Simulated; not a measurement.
# F12Cu2Rh2, r2SCAN: a self-consistent calculation at fixed positions

Program: an electronic-structure code (development build), plane waves with its own PAW datasets. The cell is a known structure type with other elements put in, then strained and with its atoms displaced. It was generated, and needn't be a real material.

## Input

Lengths are in Å, energies in eV and positions fractional. Keys for the starting density, mixing and convergence are left out.

```yaml
crystal:
  lattice:
    - [2.37814, 4.242344, -0.015927]
    - [-4.945239, 0.059285, -0.002886]
    - [-2.340667, -1.380365, 9.252647]
  atoms:
    - { symbol: F, position: [0.398444, 0.238026, 0.13921] }
    - { symbol: F, position: [0.619704, 0.729202, 0.882665] }
    - { symbol: Cu, position: [0.987226, 0.99211, 0.998835] }
    - { symbol: Cu, position: [0.492008, 0.516622, 0.491177] }
    - { symbol: F, position: [0.70045, 0.953837, 0.12639] }
    - { symbol: F, position: [0.320125, 0.051468, 0.858954] }
    - { symbol: F, position: [0.482892, 0.83481, 0.366555] }
    - { symbol: F, position: [0.538672, 0.11786, 0.624325] }
    - { symbol: F, position: [0.965622, 0.594838, 0.13039] }
    - { symbol: F, position: [0.992896, 0.403636, 0.860448] }
    - { symbol: F, position: [0.10179, 0.215098, 0.36826] }
    - { symbol: F, position: [0.921227, 0.798033, 0.617414] }
    - { symbol: F, position: [0.773809, 0.497727, 0.409842] }
    - { symbol: F, position: [0.244135, 0.493078, 0.633988] }
    - { symbol: Rh, position: [0.756877, 0.249404, 0.258238] }
    - { symbol: Rh, position: [0.271297, 0.797251, 0.743017] }
kpoints:
  mp_grid: { grid: [4, 4, 2], shift: [0.5, 0.5, 0.0] }
magnetization:
  spin_polarized: false
scf:
  occupations: { method: fermi_dirac }
  lower_state_search: "off"
hamiltonian:
  pseudopotentials: { kind: paw }
  xc: r2scan
basis:
  ecutwfc: 500
```

## Result

- Free energy: -35800.7375 eV per cell, -2237.5461 eV per atom (its zero depends on the PAW datasets)
- Energy extrapolated to zero smearing: -35800.4800 eV per cell
- Valence electrons: 156
- k-points at the start of the run: 16
- Spin: not polarised

Electrons near each atom are the smooth valence density's integral over a sphere (radii in Å: F 0.96, Cu 1.40, Rh 1.40). The spheres may overlap, only waves up to 11 Å⁻¹ are summed, and the values aren't ionic charges.

| Atom | Electrons |
|---|---|
| F 1 | 6.78 |
| F 2 | 6.71 |
| Cu 3 | 18.47 |
| Cu 4 | 19.36 |
| F 5 | 6.68 |
| F 6 | 6.77 |
| F 7 | 6.78 |
| F 8 | 6.74 |
| F 9 | 6.76 |
| F 10 | 6.69 |
| F 11 | 6.79 |
| F 12 | 6.76 |
| F 13 | 6.73 |
| F 14 | 6.71 |
| Rh 15 | 17.01 |
| Rh 16 | 17.23 |

Long-wave Fourier components of the smooth valence density, as its integral over the cell times exp(-iG·r), in electrons:

| h k l | d, Å | Re | Im |
|---|---|---|---|
| 0 0 1 | 9.248 | -3.29 | -0.11 |
| 0 0 2 | 4.624 | 4.20 | 1.54 |
| 0 1 0 | 4.298 | 3.60 | 2.32 |
| 1 0 0 | 4.219 | -3.53 | 3.12 |
| 1 -1 -1 | 4.163 | -2.24 | -0.26 |
| 0 1 1 | 4.131 | 7.36 | 2.97 |
| 1 0 -1 | 4.084 | 0.25 | 3.84 |
| 1 -1 0 | 4.043 | 3.47 | 0.93 |
| 0 1 -1 | 3.699 | 58.4 | -4.14 |
| 1 0 1 | 3.633 | 57.8 | 2.37 |
| 1 -1 -2 | 3.589 | 63.8 | -0.89 |
| 0 1 2 | 3.401 | -2.76 | 1.21 |
| 1 0 -2 | 3.388 | 2.17 | 7.34 |
| 1 -1 1 | 3.371 | 3.75 | -4.52 |

This state isn't known to be the ground state.
